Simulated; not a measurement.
# Ag2N2Mn6, LDA: a self-consistent calculation at fixed positions

Program: an electronic-structure code (development build), plane waves with its own PAW datasets. The cell is a slab in vacuum. It was generated, and needn't be a real material.

## Input

Lengths are in Å, energies in eV and positions fractional. Keys for the starting density, mixing and convergence are left out.

```yaml
crystal:
  lattice:
    - [4.033812, 0.0, 0.0]
    - [0.037555, 4.092456, 0.0]
    - [0.0, 0.0, 19.28753]
  atoms:
    - { symbol: Ag, position: [0.994096, 0.059876, 0.153115] }
    - { symbol: Ag, position: [0.920672, 0.066056, 0.358806] }
    - { symbol: "N", position: [0.484778, 0.523848, 0.054832] }
    - { symbol: "N", position: [0.449262, 0.529309, 0.263157] }
    - { symbol: Mn, position: [0.502457, 0.030071, 0.064367] }
    - { symbol: Mn, position: [0.386206, 0.987686, 0.262613] }
    - { symbol: Mn, position: [0.455545, 0.459963, 0.15521] }
    - { symbol: Mn, position: [0.422362, 0.535173, 0.361862] }
    - { symbol: Mn, position: [0.918025, 0.474444, 0.051688] }
    - { symbol: Mn, position: [0.974335, 0.568065, 0.26383] }
kpoints:
  mp_grid: { grid: [5, 5, 1], shift: [0.0, 0.5, 0.0] }
magnetization:
  spin_polarized: false
scf:
  occupations: { method: fermi_dirac, width: 0.047 }
  lower_state_search: "off"
hamiltonian:
  pseudopotentials: { kind: paw }
  xc: lda
basis:
  ecutwfc: 420
```

## Result

- Free energy: -38702.2462 eV per cell, -3870.2246 eV per atom (its zero depends on the PAW datasets)
- Energy extrapolated to zero smearing: -38702.1548 eV per cell
- Valence electrons: 138
- k-points at the start of the run: 13
- Spin: not polarised

Electrons near each atom are the smooth valence density's integral over a sphere (radii in Å: Ag 1.40, N 1.02, Mn 1.40). The spheres may overlap, only waves up to 11 Å⁻¹ are summed, and the values aren't ionic charges.

| Atom | Electrons |
|---|---|
| Ag 1 | 18.28 |
| Ag 2 | 18.09 |
| N 3 | 4.95 |
| N 4 | 4.99 |
| Mn 5 | 14.61 |
| Mn 6 | 14.78 |
| Mn 7 | 14.75 |
| Mn 8 | 14.42 |
| Mn 9 | 14.82 |
| Mn 10 | 14.77 |

Long-wave Fourier components of the smooth valence density, as its integral over the cell times exp(-iG·r), in electrons:

| h k l | d, Å | Re | Im |
|---|---|---|---|
| 0 0 1 | 19.288 | 27.1 | -100 |
| 0 0 2 | 9.644 | -25.7 | -15.0 |
| 0 0 3 | 6.429 | 19.7 | -19.3 |
| 0 0 4 | 4.822 | -16.6 | -30.4 |
| 0 1 0 | 4.093 | -2.44 | -8.94 |
| 1 0 0 | 4.034 | -0.49 | -2.67 |
| 0 1 1 | 4.003 | -7.76 | -6.83 |
| 0 1 -1 | 4.003 | 0.89 | -6.44 |
| 1 0 1 | 3.948 | -10.7 | 2.43 |
| 1 0 -1 | 3.948 | 2.04 | 4.69 |
| 0 0 5 | 3.857 | -6.08 | 0.10 |
| 0 1 2 | 3.767 | -10.7 | -5.19 |
| 0 1 -2 | 3.767 | 5.30 | -5.48 |
| 1 0 2 | 3.721 | -3.07 | 15.8 |

This state isn't known to be the ground state.
